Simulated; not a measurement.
# Ag4S8Fe4, a composed functional: a self-consistent calculation at fixed positions

Program: an electronic-structure code (development build), plane waves with its own PAW datasets. The cell is a slab in vacuum. It was generated, and needn't be a real material.

## Input

Lengths are in Å, energies in eV and positions fractional. Keys for the starting density, mixing and convergence are left out.

```yaml
crystal:
  lattice:
    - [6.512566, 0.0, 0.0]
    - [0.017586, 7.643015, 0.0]
    - [0.0, 0.0, 21.54942276]
  atoms:
    - { symbol: Ag, position: [0.26495, 0.67257, 0.45582703] }
    - { symbol: Ag, position: [0.614168, 0.194114, 0.60050898] }
    - { symbol: Ag, position: [0.74682, 0.435771, 0.45288773] }
    - { symbol: Ag, position: [0.133473, 0.91613, 0.60555788] }
    - { symbol: S, position: [0.929711, 0.176011, 0.41055906] }
    - { symbol: S, position: [0.278303, 0.638334, 0.57292869] }
    - { symbol: S, position: [0.375089, 0.410789, 0.40480822] }
    - { symbol: S, position: [0.764085, 0.902488, 0.55184702] }
    - { symbol: S, position: [0.909039, 0.70235, 0.39444212] }
    - { symbol: S, position: [0.240375, 0.208617, 0.56039663] }
    - { symbol: S, position: [0.429097, 0.943782, 0.40619107] }
    - { symbol: S, position: [0.783248, 0.442259, 0.56275273] }
    - { symbol: Fe, position: [0.223479, 0.172257, 0.43936513] }
    - { symbol: Fe, position: [0.600998, 0.68434, 0.58969045] }
    - { symbol: Fe, position: [0.7459, 0.921273, 0.4462696] }
    - { symbol: Fe, position: [0.091345, 0.45065, 0.5919218] }
kpoints:
  mp_grid: { grid: [3, 3, 1], shift: [0.0, 0.0, 0.0] }
magnetization:
  spin_polarized: false
scf:
  occupations: { method: cold, width: 0.0277 }
  lower_state_search: "off"
hamiltonian:
  pseudopotentials: { kind: paw }
  xc: { exchange: { slater: 0.48, b88: 0.52 }, correlation: pbesol }
efield:
  axis: 3
  dipole_correction: true
basis:
  ecutwfc: 420
```

## Result

- Free energy: -54922.3642 eV per cell, -3432.6478 eV per atom (its zero depends on the PAW datasets)
- Energy extrapolated to zero smearing: -54922.3625 eV per cell
- Valence electrons: 188
- k-points at the start of the run: 5
- Spin: not polarised

Electrons near each atom are the smooth valence density's integral over a sphere (radii in Å: Ag 1.40, S 1.32, Fe 1.40). The spheres may overlap, only waves up to 11 Å⁻¹ are summed, and the values aren't ionic charges.

| Atom | Electrons |
|---|---|
| Ag 1 | 18.03 |
| Ag 2 | 18.00 |
| Ag 3 | 18.05 |
| Ag 4 | 17.96 |
| S 5 | 5.39 |
| S 6 | 5.80 |
| S 7 | 5.23 |
| S 8 | 5.36 |
| S 9 | 5.11 |
| S 10 | 5.26 |
| S 11 | 5.21 |
| S 12 | 5.58 |
| Fe 13 | 15.91 |
| Fe 14 | 15.81 |
| Fe 15 | 15.66 |
| Fe 16 | 16.30 |

Long-wave Fourier components of the smooth valence density, as its integral over the cell times exp(-iG·r), in electrons:

| h k l | d, Å | Re | Im |
|---|---|---|---|
| 0 0 1 | 21.549 | -164 | 13.5 |
| 0 0 2 | 10.775 | 101 | -17.9 |
| 0 1 0 | 7.643 | -4.71 | 3.48 |
| 0 1 1 | 7.203 | 4.75 | -3.52 |
| 0 1 -1 | 7.203 | 6.61 | -3.26 |
| 0 0 3 | 7.183 | -23.3 | 8.39 |
| 1 0 0 | 6.513 | 0.72 | -1.41 |
| 1 0 1 | 6.234 | 0.59 | -0.14 |
| 1 0 -1 | 6.234 | -1.16 | 1.11 |
| 0 1 2 | 6.234 | -6.00 | 4.61 |
| 0 1 -2 | 6.234 | -9.63 | 1.93 |
| 1 0 2 | 5.574 | -1.60 | 2.90 |
| 1 0 -2 | 5.574 | 0.22 | 0.62 |
| 0 0 4 | 5.387 | -42.5 | 13.0 |

This state isn't known to be the ground state.
